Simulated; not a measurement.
# Ti2Se2, PBE: a self-consistent calculation at fixed positions

Program: an electronic-structure code (development build), plane waves with its own PAW datasets. The cell is a known structure type with other elements put in, at an estimated volume. It was generated, and needn't be a real material.

## Input

Lengths are in Å, energies in eV and positions fractional. Keys for the starting density, mixing and convergence are left out.

```yaml
crystal:
  lattice:
    - [2.75112892, 2.75112892, 0.0]
    - [-2.75112892, 2.75112892, 0.0]
    - [0.0, 0.0, 5.50225785]
  atoms:
    - { symbol: Ti, position: [0.0, 0.0, 0.0], spin: 2.0 }
    - { symbol: Ti, position: [0.5, 0.5, 0.5], spin: -2.0 }
    - { symbol: Se, position: [0.0, 0.0, 0.5] }
    - { symbol: Se, position: [0.5, 0.5, 0.0] }
kpoints:
  mp_grid: { grid: [5, 5, 3], shift: [0.0, 0.0, 0.0] }
magnetization:
  spin_polarized: true
scf:
  occupations: { method: fermi_dirac, width: 0.0759 }
hamiltonian:
  pseudopotentials: { kind: paw }
  xc: pbe
basis:
  ecutwfc: 420
```

## Result

- Free energy: -15940.5825 eV per cell, -3985.1456 eV per atom (its zero depends on the PAW datasets)
- Energy extrapolated to zero smearing: -15940.5131 eV per cell
- Valence electrons: 56
- k-points at the start of the run: 12
- Spin: collinear
- Total spin moment of the cell: about 0.0 μB

Electrons near each atom are the smooth valence density's integral over a sphere (radii in Å: Ti 1.40, Se 1.40). The spheres may overlap, only waves up to 11 Å⁻¹ are summed, and the values aren't ionic charges. The spin moments are the program's own, from other spheres that don't overlap.

| Atom | Electrons | Spin moment, μB |
|---|---|---|
| Ti 1 | 10.64 | 1.08 |
| Ti 2 | 10.64 | -1.08 |
| Se 3 | 15.17 | 0.00 |
| Se 4 | 15.17 | 0.00 |

Long-wave Fourier components of the smooth valence density, as the integral over the cell of the density times exp(-iG·r), in electrons:

| h k l | d, Å | Re | Im |
|---|---|---|---|
| 0 1 1 | 3.177 | -7.39 | 0.00 |
| 0 1 -1 | 3.177 | -7.39 | 0.00 |
| 1 0 1 | 3.177 | -7.39 | 0.00 |
| 1 0 -1 | 3.177 | -7.39 | 0.00 |
| 0 0 2 | 2.751 | 34.0 | 0.00 |
| 1 1 0 | 2.751 | 34.1 | 0.00 |
| 1 -1 0 | 2.751 | 34.1 | 0.00 |
| 1 1 2 | 1.945 | 24.6 | 0.00 |
| 1 1 -2 | 1.945 | 24.6 | 0.00 |
| 1 -1 2 | 1.945 | 24.6 | 0.00 |
| 1 -1 -2 | 1.945 | 24.6 | 0.00 |
| 0 2 0 | 1.945 | 24.6 | 0.00 |
| 2 0 0 | 1.945 | 24.6 | 0.00 |
| 0 1 3 | 1.659 | -5.28 | 0.00 |

This state isn't known to be the ground state.
